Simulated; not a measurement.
# RhS4SnCu2, PBE: a self-consistent calculation at fixed positions

Program: an electronic-structure code (development build), plane waves with its own PAW datasets. The cell is a known structure type with other elements put in, then strained and with its atoms displaced. It was generated, and needn't be a real material.

## Input

Lengths are in Å, energies in eV and positions fractional. Keys for the starting density, mixing and convergence are left out.

```yaml
crystal:
  lattice:
    - [-0.05169, 5.600546, -0.116264]
    - [5.585065, -0.05169, -0.122926]
    - [2.88939, 2.890481, -5.647818]
  atoms:
    - { symbol: Rh, position: [0.956882, 0.999183, 0.015015] }
    - { symbol: S, position: [0.355224, 0.352248, 0.750418] }
    - { symbol: S, position: [0.653434, 0.131449, 0.248872] }
    - { symbol: S, position: [0.908351, 0.927739, 0.73733] }
    - { symbol: S, position: [0.104874, 0.620872, 0.264989] }
    - { symbol: Sn, position: [0.479095, 0.514488, 0.002231] }
    - { symbol: Cu, position: [0.763926, 0.28717, 0.479734] }
    - { symbol: Cu, position: [0.268829, 0.75758, 0.511668] }
kpoints:
  mp_grid: { grid: [4, 4, 3], shift: [0.5, 0.5, 0.5] }
magnetization:
  spin_polarized: false
scf:
  occupations: { method: fermi_dirac }
  lower_state_search: "off"
hamiltonian:
  pseudopotentials: { kind: paw }
  xc: pbe
basis:
  ecutwfc: 420
```

## Result

- Free energy: -29286.9462 eV per cell, -3660.8683 eV per atom (its zero depends on the PAW datasets)
- Energy extrapolated to zero smearing: -29286.8599 eV per cell
- Valence electrons: 93
- k-points at the start of the run: 24
- Spin: not polarised

Electrons near each atom are the smooth valence density's integral over a sphere (radii in Å: Rh 1.40, S 1.32, Sn 1.40, Cu 1.40). The spheres may overlap, only waves up to 11 Å⁻¹ are summed, and the values aren't ionic charges.

| Atom | Electrons |
|---|---|
| Rh 1 | 16.41 |
| S 2 | 5.34 |
| S 3 | 5.48 |
| S 4 | 5.37 |
| S 5 | 5.48 |
| Sn 6 | 12.19 |
| Cu 7 | 18.68 |
| Cu 8 | 18.38 |

Long-wave Fourier components of the smooth valence density, as its integral over the cell times exp(-iG·r), in electrons:

| h k l | d, Å | Re | Im |
|---|---|---|---|
| 0 0 1 | 5.521 | -9.26 | -2.46 |
| 1 0 1 | 5.079 | 8.32 | 1.03 |
| 0 1 1 | 5.072 | 4.32 | 0.96 |
| 1 0 0 | 4.908 | 4.19 | 2.23 |
| 0 1 0 | 4.893 | 1.15 | -0.30 |
| 1 -1 0 | 3.991 | -10.1 | 4.89 |
| 1 1 1 | 3.913 | -8.64 | 9.58 |
| 1 1 2 | 3.288 | 48.5 | -16.2 |
| 1 -1 -1 | 3.237 | 49.2 | -5.36 |
| 1 -1 1 | 3.232 | 48.6 | 17.2 |
| 0 1 2 | 3.138 | 4.91 | -0.93 |
| 1 0 2 | 3.136 | -4.28 | 0.51 |
| 1 1 0 | 3.104 | 48.3 | 6.59 |
| 1 0 -1 | 3.017 | -1.98 | 3.05 |

This state isn't known to be the ground state.
